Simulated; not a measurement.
# Sn4O8, a composed functional: a self-consistent calculation at fixed positions

Program: an electronic-structure code (development build), plane waves with its own PAW datasets. The cell is a known structure type with other elements put in, at an estimated volume, with no exact symmetry. It was generated, and needn't be a real material.

## Input

Lengths are in Å, energies in eV and positions fractional. Keys for the starting density, mixing and convergence are left out.

```yaml
crystal:
  lattice:
    - [4.86571256, 0.06983285, 0.14740091]
    - [0.06983285, 4.8416095, 0.19009158]
    - [0.19826587, 0.25568772, 6.62878697]
  atoms:
    - { symbol: Sn, position: [0.00077, 0.016757, 0.999097] }
    - { symbol: Sn, position: [0.010725, 0.988401, 0.50855] }
    - { symbol: Sn, position: [0.516484, 0.51445, 0.269184] }
    - { symbol: Sn, position: [0.505296, 0.50704, 0.745711] }
    - { symbol: O, position: [0.306507, 0.318662, 0.974623] }
    - { symbol: O, position: [0.315437, 0.29739, 0.494213] }
    - { symbol: O, position: [0.234242, 0.808655, 0.256334] }
    - { symbol: O, position: [0.201275, 0.817606, 0.760917] }
    - { symbol: O, position: [0.738701, 0.701997, 0.990135] }
    - { symbol: O, position: [0.697019, 0.690512, 0.482225] }
    - { symbol: O, position: [0.825962, 0.200948, 0.249765] }
    - { symbol: O, position: [0.802958, 0.184558, 0.73612] }
kpoints:
  mp_grid: { grid: [4, 4, 3], shift: [0.5, 0.5, 0.5] }
magnetization:
  spin_polarized: false
scf:
  occupations: { method: fermi_dirac }
  lower_state_search: "off"
hamiltonian:
  pseudopotentials: { kind: paw }
  xc:
    exchange: { pbe: { weight: 1.0, kappa: 0.816, mu: 0.2463 } }
    correlation: { pbe: { weight: 1.0, beta: 0.0396 } }
basis:
  ecutwfc: 420
```

## Result

- Free energy: -28808.1922 eV per cell, -2400.6827 eV per atom (its zero depends on the PAW datasets)
- Energy extrapolated to zero smearing: -28808.1920 eV per cell
- Valence electrons: 104
- k-points at the start of the run: 24
- Spin: not polarised

Electrons near each atom are the smooth valence density's integral over a sphere (radii in Å: Sn 1.40, O 0.95). The spheres may overlap, only waves up to 11 Å⁻¹ are summed, and the values aren't ionic charges.

| Atom | Electrons |
|---|---|
| Sn 1 | 12.46 |
| Sn 2 | 12.42 |
| Sn 3 | 12.69 |
| Sn 4 | 12.53 |
| O 5 | 5.72 |
| O 6 | 5.73 |
| O 7 | 5.72 |
| O 8 | 5.74 |
| O 9 | 5.66 |
| O 10 | 5.77 |
| O 11 | 5.70 |
| O 12 | 5.74 |

Long-wave Fourier components of the smooth valence density, as its integral over the cell times exp(-iG·r), in electrons:

| h k l | d, Å | Re | Im |
|---|---|---|---|
| 0 0 1 | 6.605 | -2.08 | 1.17 |
| 1 0 0 | 4.858 | 0.24 | 0.49 |
| 0 1 0 | 4.830 | 0.51 | 1.03 |
| 0 1 1 | 4.049 | 2.19 | 0.25 |
| 1 0 1 | 4.027 | 4.08 | 0.95 |
| 1 0 -1 | 3.808 | 1.96 | -0.59 |
| 0 1 -1 | 3.764 | -0.14 | -1.84 |
| 1 1 0 | 3.469 | 39.0 | -3.93 |
| 1 -1 0 | 3.382 | 39.0 | -0.54 |
| 0 0 2 | 3.303 | -0.08 | 4.48 |
| 1 1 1 | 3.201 | -5.57 | 1.39 |
| 1 -1 -1 | 3.026 | -2.04 | 0.15 |
| 1 -1 1 | 2.995 | -0.09 | 2.98 |
| 1 1 -1 | 2.956 | 1.30 | 0.22 |

This state isn't known to be the ground state.
